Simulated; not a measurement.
# Ba2CoO6W, PBE with spin-orbit coupling: a self-consistent calculation at fixed positions

Program: an electronic-structure code (development build), plane waves with its own PAW datasets. The cell is strained, with displaced atoms. It was generated, and needn't be a real material.

## Input

Lengths are in Å, energies in eV and positions fractional. Keys for the starting density, mixing and convergence are left out.

```yaml
crystal:
  lattice:
    - [-0.051944, 4.016125, 3.960691]
    - [3.996311, -0.059929, 3.968676]
    - [3.919702, 3.9475, 0.016681]
  atoms:
    - { symbol: Ba, position: [0.23377, 0.268249, 0.187774] }
    - { symbol: Ba, position: [0.764129, 0.766198, 0.73618] }
    - { symbol: Co, position: [0.039809, 0.006208, 0.98933] }
    - { symbol: O, position: [0.717479, 0.265029, 0.276287] }
    - { symbol: O, position: [0.247978, 0.707689, 0.306543] }
    - { symbol: O, position: [0.286288, 0.738729, 0.7246] }
    - { symbol: O, position: [0.75047, 0.244848, 0.721208] }
    - { symbol: O, position: [0.281846, 0.261416, 0.719604] }
    - { symbol: O, position: [0.76495, 0.731058, 0.247797] }
    - { symbol: W, position: [0.490416, 0.498294, 0.520539] }
kpoints:
  mp_grid: { grid: [4, 4, 4], shift: [0.5, 0.5, 0.5] }
magnetization:
  noncollinear: true
  spin_orbit: true
scf:
  occupations: { method: fermi_dirac }
hamiltonian:
  pseudopotentials: { kind: paw_fr }
  xc: pbe
basis:
  ecutwfc: 420
```

## Result

- Free energy: -30853.9365 eV per cell, -3085.3936 eV per atom (its zero depends on the PAW datasets)
- Energy extrapolated to zero smearing: -30853.8601 eV per cell
- Valence electrons: 87
- k-points at the start of the run: 32
- Spin: spinor wavefunctions, with every site's spin moment under 0.01 μB

Electrons near each atom are the smooth valence density's integral over a sphere (radii in Å: Ba 1.40, Co 1.39, O 0.95, W 1.40). The spheres may overlap, only waves up to 11 Å⁻¹ are summed, and the values aren't ionic charges.

| Atom | Electrons |
|---|---|
| Ba 1 | 7.50 |
| Ba 2 | 7.46 |
| Co 3 | 16.52 |
| O 4 | 5.75 |
| O 5 | 5.81 |
| O 6 | 5.85 |
| O 7 | 5.77 |
| O 8 | 5.90 |
| O 9 | 5.69 |
| W 10 | 14.44 |

Long-wave Fourier components of the smooth valence density, as its integral over the cell times exp(-iG·r), in electrons:

| h k l | d, Å | Re | Im |
|---|---|---|---|
| 0 1 0 | 4.655 | 1.25 | -0.89 |
| 1 0 0 | 4.642 | 2.45 | -3.98 |
| 1 1 1 | 4.564 | -1.14 | -3.09 |
| 0 0 1 | 4.538 | 0.89 | 2.71 |
| 1 0 1 | 4.010 | 23.8 | -5.51 |
| 0 1 1 | 3.982 | 23.3 | 0.01 |
| 1 1 0 | 3.956 | 22.4 | 0.31 |
| 1 -1 0 | 2.872 | 16.6 | -1.75 |
| 2 1 1 | 2.820 | 14.6 | -4.17 |
| 1 2 1 | 2.816 | 15.6 | -1.13 |
| 0 1 -1 | 2.813 | 16.6 | -3.68 |
| 1 0 -1 | 2.798 | 15.8 | -0.96 |
| 1 1 2 | 2.781 | 15.7 | 0.00 |
| 2 0 1 | 2.435 | 2.93 | -5.08 |

A later search on this cell and these settings reached a state 72 meV per atom lower, so the state above isn't the ground state.
